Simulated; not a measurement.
# ScN3H9, a composed functional: a self-consistent calculation at fixed positions

Program: an electronic-structure code (development build), plane waves with its own PAW datasets. The system is an isolated atom, molecule or cluster in a periodic box.

## Input

Lengths are in Å, energies in eV and positions fractional. Keys for the starting density, mixing and convergence are left out.

```yaml
crystal:
  lattice:
    - [16.615506, 0.0, 0.0]
    - [0.0, 16.615506, 0.0]
    - [0.0, 0.0, 16.615506]
  atoms:
    - { symbol: Sc, position: [0.5, 0.5, 0.5] }
    - { symbol: "N", position: [0.626000337, 0.5, 0.551763057] }
    - { symbol: H, position: [0.624678844, 0.5, 0.613137271] }
    - { symbol: H, position: [0.657324161, 0.450400572, 0.533672858] }
    - { symbol: H, position: [0.657324161, 0.549599428, 0.533672858] }
    - { symbol: "N", position: [0.436999831, 0.609119493, 0.551763057] }
    - { symbol: H, position: [0.437660578, 0.607975046, 0.613137271] }
    - { symbol: H, position: [0.464292284, 0.661046434, 0.533672858] }
    - { symbol: H, position: [0.378383555, 0.611447006, 0.533672858] }
    - { symbol: "N", position: [0.436999831, 0.390880507, 0.551763057] }
    - { symbol: H, position: [0.437660578, 0.392024954, 0.613137271] }
    - { symbol: H, position: [0.378383555, 0.388552994, 0.533672858] }
    - { symbol: H, position: [0.464292284, 0.338953566, 0.533672858] }
kpoints:
  mp_grid: { grid: [1, 1, 1], shift: [0.0, 0.0, 0.0] }
magnetization:
  spin_polarized: true
scf:
  occupations: { method: fermi_dirac }
hamiltonian:
  pseudopotentials: { kind: paw }
  xc: { exchange: slater, correlation: pbe }
basis:
  ecutwfc: 420
```

## Result

- Free energy: -3303.9167 eV per cell, -254.1474 eV per atom (its zero depends on the PAW datasets)
- Energy extrapolated to zero smearing: -3303.8226 eV per cell
- Valence electrons: 35
- k-points at the start of the run: 1
- Spin: collinear
- Total spin moment of the cell: about 1.0 μB

Electrons near each atom are the smooth valence density's integral over a sphere (radii in Å: Sc 1.40, N 1.02, H 0.66). The spheres may overlap, only waves up to 11 Å⁻¹ are summed, and the values aren't ionic charges. The spin moments are the program's own, from other spheres that don't overlap.

| Atom | Electrons | Spin moment, μB |
|---|---|---|
| Sc 1 | 9.61 | 0.57 |
| N 2 | 5.47 | -0.01 |
| H 3 | 0.93 | 0.00 |
| H 4 | 0.93 | 0.00 |
| H 5 | 0.93 | 0.00 |
| N 6 | 5.47 | -0.01 |
| H 7 | 0.93 | 0.00 |
| H 8 | 0.93 | 0.00 |
| H 9 | 0.93 | 0.00 |
| N 10 | 5.47 | -0.01 |
| H 11 | 0.93 | 0.00 |
| H 12 | 0.93 | 0.00 |
| H 13 | 0.93 | 0.00 |

Long-wave Fourier components of the smooth valence density, as its integral over the cell times exp(-iG·r), in electrons:

| h k l | d, Å | Re | Im |
|---|---|---|---|
| 0 0 1 | 16.616 | -32.6 | 7.68 |
| 0 1 0 | 16.616 | -30.2 | 0.00 |
| 1 0 0 | 16.616 | -30.2 | -0.49 |
| 0 1 1 | 11.749 | 28.2 | -6.32 |
| 0 1 -1 | 11.749 | 28.2 | 6.32 |
| 1 0 1 | 11.749 | 28.4 | -5.87 |
| 1 0 -1 | 11.749 | 28.1 | 6.77 |
| 1 1 0 | 11.749 | 26.0 | -0.92 |
| 1 -1 0 | 11.749 | 26.0 | -0.92 |
| 1 1 1 | 9.593 | -24.1 | 5.96 |
| 1 1 -1 | 9.593 | -24.7 | -4.27 |
| 1 -1 1 | 9.593 | -24.1 | 5.96 |
| 1 -1 -1 | 9.593 | -24.7 | -4.27 |
| 0 0 2 | 8.308 | 26.5 | -13.3 |

This state isn't known to be the ground state.
